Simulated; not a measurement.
# S4Li2Fe2, r2SCAN +U: a self-consistent calculation at fixed positions

Program: an electronic-structure code (development build), plane waves with its own PAW datasets. The cell is a known structure type with other elements put in, at an estimated volume. It was generated, and needn't be a real material.

## Input

Lengths are in Å, energies in eV and positions fractional. Keys for the starting density, mixing and convergence are left out.

```yaml
crystal:
  lattice:
    - [0.0, 0.0, 5.14694144]
    - [5.95710886, 0.0, 0.0]
    - [2.97855443, 5.16123918, -2.57347072]
  atoms:
    - { symbol: S, position: [0.865, 0.085, 0.23] }
    - { symbol: S, position: [0.635, 0.915, 0.77] }
    - { symbol: S, position: [0.135, 0.315, 0.77] }
    - { symbol: S, position: [0.365, 0.685, 0.23] }
    - { symbol: Li, position: [0.28, 0.72, 0.56] }
    - { symbol: Li, position: [0.72, 0.28, 0.44] }
    - { symbol: Fe, position: [0.0, 0.0, 0.0] }
    - { symbol: Fe, position: [0.5, 0.0, 0.0] }
kpoints:
  mp_grid: { grid: [4, 4, 4], shift: [0.0, 0.0, 0.0] }
magnetization:
  spin_polarized: true
scf:
  occupations: { method: gaussian, width: 0.1246 }
hamiltonian:
  pseudopotentials: { kind: paw }
  xc: r2scan
  hubbard:
    projectors: all-electron-ortho-atomic
    sites: [{ species: Fe, l: d, u_eff: 6.15 }]
basis:
  ecutwfc: 500
```

## Result

- Free energy: -13005.0051 eV per cell, -1625.6256 eV per atom (its zero depends on the PAW datasets)
- Energy extrapolated to zero smearing: -13005.0051 eV per cell
- Valence electrons: 62
- k-points at the start of the run: 36 (the crystal's symmetry wasn't imposed)
- Spin: collinear
- Total spin moment of the cell: about 0.0 μB

Electrons near each atom are the smooth valence density's integral over a sphere (radii in Å: S 1.32, Li 1.40, Fe 1.40). The spheres may overlap, only waves up to 11 Å⁻¹ are summed, and the values aren't ionic charges. The spin moments are the program's own, from other spheres that don't overlap.

| Atom | Electrons | Spin moment, μB |
|---|---|---|
| S 1 | 5.66 | -0.01 |
| S 2 | 5.66 | -0.01 |
| S 3 | 5.66 | -0.01 |
| S 4 | 5.66 | -0.01 |
| Li 5 | 2.79 | 0.00 |
| Li 6 | 2.79 | 0.00 |
| Fe 7 | 16.36 | -3.46 |
| Fe 8 | 16.36 | 3.46 |

Long-wave Fourier components of the smooth valence density, as the integral over the cell of the density times exp(-iG·r), in electrons:

| h k l | d, Å | Re | Im |
|---|---|---|---|
| 0 0 1 | 5.161 | 25.8 | 0.00 |
| 0 1 0 | 5.160 | 31.1 | 0.00 |
| 0 1 1 | 5.160 | 31.1 | 0.00 |
| 1 0 0 | 4.606 | -0.78 | 0.00 |
| 1 0 -1 | 4.606 | -0.78 | 0.00 |
| 1 1 0 | 3.895 | 4.08 | 0.00 |
| 1 -1 -1 | 3.895 | 4.08 | 0.00 |
| 1 1 1 | 3.109 | -3.47 | -10.7 |
| 1 1 -1 | 3.109 | -3.47 | 10.7 |
| 1 -1 0 | 3.109 | -3.47 | 10.7 |
| 1 -1 -2 | 3.109 | -3.47 | -10.7 |
| 0 1 2 | 2.979 | 22.3 | 0.00 |
| 0 1 -1 | 2.979 | 22.3 | 0.00 |
| 0 2 1 | 2.979 | 17.8 | 0.00 |

This state isn't known to be the ground state.
